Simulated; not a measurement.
# YB2Ru3, a composed functional: a self-consistent calculation at fixed positions

Program: an electronic-structure code (development build), plane waves with its own PAW datasets. The cell is a known structure type with other elements put in, then strained and with its atoms displaced. It was generated, and needn't be a real material.

## Input

Lengths are in Å, energies in eV and positions fractional. Keys for the starting density, mixing and convergence are left out.

```yaml
crystal:
  lattice:
    - [2.788168, 4.795099, -0.006765]
    - [-2.7698, 4.784494, -0.004464]
    - [-0.00127, -0.003578, 3.067614]
  atoms:
    - { symbol: "Y", position: [0.024168, 0.011391, 0.994746] }
    - { symbol: B, position: [0.332787, 0.322724, 0.990662] }
    - { symbol: B, position: [0.690726, 0.677683, 0.993058] }
    - { symbol: Ru, position: [0.478648, 0.502019, 0.462528] }
    - { symbol: Ru, position: [0.477438, 0.001535, 0.500913] }
    - { symbol: Ru, position: [0.015497, 0.499794, 0.510953] }
kpoints:
  mp_grid: { grid: [4, 4, 6], shift: [0.0, 0.0, 0.0] }
magnetization:
  spin_polarized: false
scf:
  occupations: { method: fermi_dirac }
  lower_state_search: "off"
hamiltonian:
  pseudopotentials: { kind: paw }
  xc:
    exchange: { pbe: { weight: 1.0, kappa: 1.142, mu: 0.1015 } }
    correlation: lda
basis:
  ecutwfc: 420
```

## Result

- Free energy: -21654.1958 eV per cell, -3609.0326 eV per atom (its zero depends on the PAW datasets)
- Energy extrapolated to zero smearing: -21654.1307 eV per cell
- Valence electrons: 65
- k-points at the start of the run: 52
- Spin: not polarised

Electrons near each atom are the smooth valence density's integral over a sphere (radii in Å: Y 1.40, B 1.15, Ru 1.40). The spheres may overlap, only waves up to 11 Å⁻¹ are summed, and the values aren't ionic charges.

| Atom | Electrons |
|---|---|
| Y 1 | 8.99 |
| B 2 | 3.23 |
| B 3 | 2.96 |
| Ru 4 | 15.37 |
| Ru 5 | 15.53 |
| Ru 6 | 15.55 |

Long-wave Fourier components of the smooth valence density, as the integral over the cell of the density times exp(-iG·r), in electrons:

| h k l | d, Å | Re | Im |
|---|---|---|---|
| 1 0 0 | 4.815 | -6.92 | -5.95 |
| 0 1 0 | 4.799 | -7.06 | -0.56 |
| 1 1 0 | 4.790 | -7.94 | -0.45 |
| 0 0 1 | 3.068 | -21.0 | -1.24 |
| 1 -1 0 | 2.779 | -1.91 | 0.26 |
| 2 1 0 | 2.773 | -2.25 | -0.29 |
| 1 2 0 | 2.764 | -2.14 | -4.52 |
| 1 0 -1 | 2.589 | 11.5 | -0.07 |
| 1 1 -1 | 2.586 | 11.2 | 0.98 |
| 0 1 -1 | 2.585 | 11.4 | -1.85 |
| 1 0 1 | 2.585 | 11.2 | 5.03 |
| 0 1 1 | 2.584 | 11.5 | 1.17 |
| 1 1 1 | 2.580 | 11.6 | -4.00 |
| 2 0 0 | 2.408 | 24.6 | 1.66 |

This state isn't known to be the ground state.
